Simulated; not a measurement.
# NPdCd3, PBE: a self-consistent calculation at fixed positions

Program: an electronic-structure code (development build), plane waves with its own PAW datasets. The cell is a known structure type with other elements put in, at an estimated volume. It was generated, and needn't be a real material.

## Input

Lengths are in Å, energies in eV and positions fractional. Keys for the starting density, mixing and convergence are left out.

```yaml
crystal:
  lattice:
    - [4.589275, 0.0, 0.0]
    - [0.0, 4.589275, 0.0]
    - [0.0, 0.0, 4.589275]
  atoms:
    - { symbol: "N", position: [0.0, 0.0, 0.0] }
    - { symbol: Pd, position: [0.5, 0.5, 0.5] }
    - { symbol: Cd, position: [0.0, 0.5, 0.5] }
    - { symbol: Cd, position: [0.5, 0.0, 0.5] }
    - { symbol: Cd, position: [0.5, 0.5, 0.0] }
kpoints:
  mp_grid: { grid: [4, 4, 4], shift: [0.0, 0.0, 0.0] }
magnetization:
  spin_polarized: false
scf:
  occupations: { method: fermi_dirac }
  lower_state_search: "off"
hamiltonian:
  pseudopotentials: { kind: paw }
  xc: pbe
basis:
  ecutwfc: 420
```

## Result

- Free energy: -32111.6828 eV per cell, -6422.3366 eV per atom (its zero depends on the PAW datasets)
- Energy extrapolated to zero smearing: -32111.6300 eV per cell
- Valence electrons: 83
- k-points at the start of the run: 10
- Spin: not polarised

Electrons near each atom are the smooth valence density's integral over a sphere (radii in Å: N 1.02, Pd 1.40, Cd 1.40). The spheres may overlap, only waves up to 11 Å⁻¹ are summed, and the values aren't ionic charges.

| Atom | Electrons |
|---|---|
| N 1 | 4.19 |
| Pd 2 | 18.49 |
| Cd 3 | 19.08 |
| Cd 4 | 19.08 |
| Cd 5 | 19.08 |

Long-wave Fourier components of the smooth valence density, as its integral over the cell times exp(-iG·r), in electrons:

| h k l | d, Å | Re | Im |
|---|---|---|---|
| 0 0 1 | 4.589 | -27.1 | 0.00 |
| 0 1 0 | 4.589 | -27.1 | 0.00 |
| 1 0 0 | 4.589 | -27.1 | 0.00 |
| 0 1 1 | 3.245 | 1.82 | 0.00 |
| 0 1 -1 | 3.245 | 1.82 | 0.00 |
| 1 0 1 | 3.245 | 1.82 | 0.00 |
| 1 0 -1 | 3.245 | 1.82 | 0.00 |
| 1 1 0 | 3.245 | 1.82 | 0.00 |
| 1 -1 0 | 3.245 | 1.82 | 0.00 |
| 1 1 1 | 2.650 | 29.2 | 0.00 |
| 1 1 -1 | 2.650 | 29.2 | 0.00 |
| 1 -1 1 | 2.650 | 29.2 | 0.00 |
| 1 -1 -1 | 2.650 | 29.2 | 0.00 |
| 0 0 2 | 2.295 | 43.6 | 0.00 |

This state isn't known to be the ground state.
